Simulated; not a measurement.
# BiZr3, a composed functional: a self-consistent calculation at fixed positions

Program: an electronic-structure code (development build), plane waves with its own PAW datasets. The cell is a known structure type with other elements put in, at an estimated volume. It was generated, and needn't be a real material.

## Input

Lengths are in Å, energies in eV and positions fractional. Keys for the starting density, mixing and convergence are left out.

```yaml
crystal:
  lattice:
    - [0.0, 3.600654, 3.600654]
    - [3.600654, 0.0, 3.600654]
    - [3.600654, 3.600654, 0.0]
  atoms:
    - { symbol: Bi, position: [0.0, 0.0, 0.0] }
    - { symbol: Zr, position: [0.25, 0.25, 0.25] }
    - { symbol: Zr, position: [0.75, 0.75, 0.75] }
    - { symbol: Zr, position: [0.5, 0.5, 0.5] }
kpoints:
  mp_grid: { grid: [4, 4, 4], shift: [0.0, 0.0, 0.0] }
magnetization:
  spin_polarized: false
scf:
  occupations: { method: fermi_dirac }
  lower_state_search: "off"
hamiltonian:
  pseudopotentials: { kind: paw }
  xc: { exchange: pbe, correlation: pbe }
basis:
  ecutwfc: 420
```

## Result

- Free energy: -24948.2418 eV per cell, -6237.0604 eV per atom (its zero depends on the PAW datasets)
- Energy extrapolated to zero smearing: -24948.1399 eV per cell
- Valence electrons: 51
- k-points at the start of the run: 8
- Spin: not polarised

Electrons near each atom are the smooth valence density's integral over a sphere (radii in Å: Bi 1.40, Zr 1.40). The spheres may overlap, only waves up to 11 Å⁻¹ are summed, and the values aren't ionic charges.

| Atom | Electrons |
|---|---|
| Bi 1 | 12.97 |
| Zr 2 | 10.06 |
| Zr 3 | 10.06 |
| Zr 4 | 10.17 |

Long-wave Fourier components of the smooth valence density, as its integral over the cell times exp(-iG·r), in electrons:

| h k l | d, Å | Re | Im |
|---|---|---|---|
| 0 0 1 | 4.158 | 2.33 | 0.00 |
| 0 1 0 | 4.158 | 2.33 | 0.00 |
| 1 0 0 | 4.158 | 2.33 | 0.00 |
| 1 1 1 | 4.158 | 2.33 | 0.00 |
| 0 1 1 | 3.601 | 2.25 | 0.00 |
| 1 0 1 | 3.601 | 2.25 | 0.00 |
| 1 1 0 | 3.601 | 2.25 | 0.00 |
| 0 1 -1 | 2.546 | 20.7 | 0.00 |
| 1 0 -1 | 2.546 | 20.7 | 0.00 |
| 1 1 2 | 2.546 | 20.7 | 0.00 |
| 1 2 1 | 2.546 | 20.7 | 0.00 |
| 1 -1 0 | 2.546 | 20.7 | 0.00 |
| 2 1 1 | 2.546 | 20.7 | 0.00 |
| 0 1 2 | 2.171 | 1.36 | 0.00 |

This state isn't known to be the ground state.
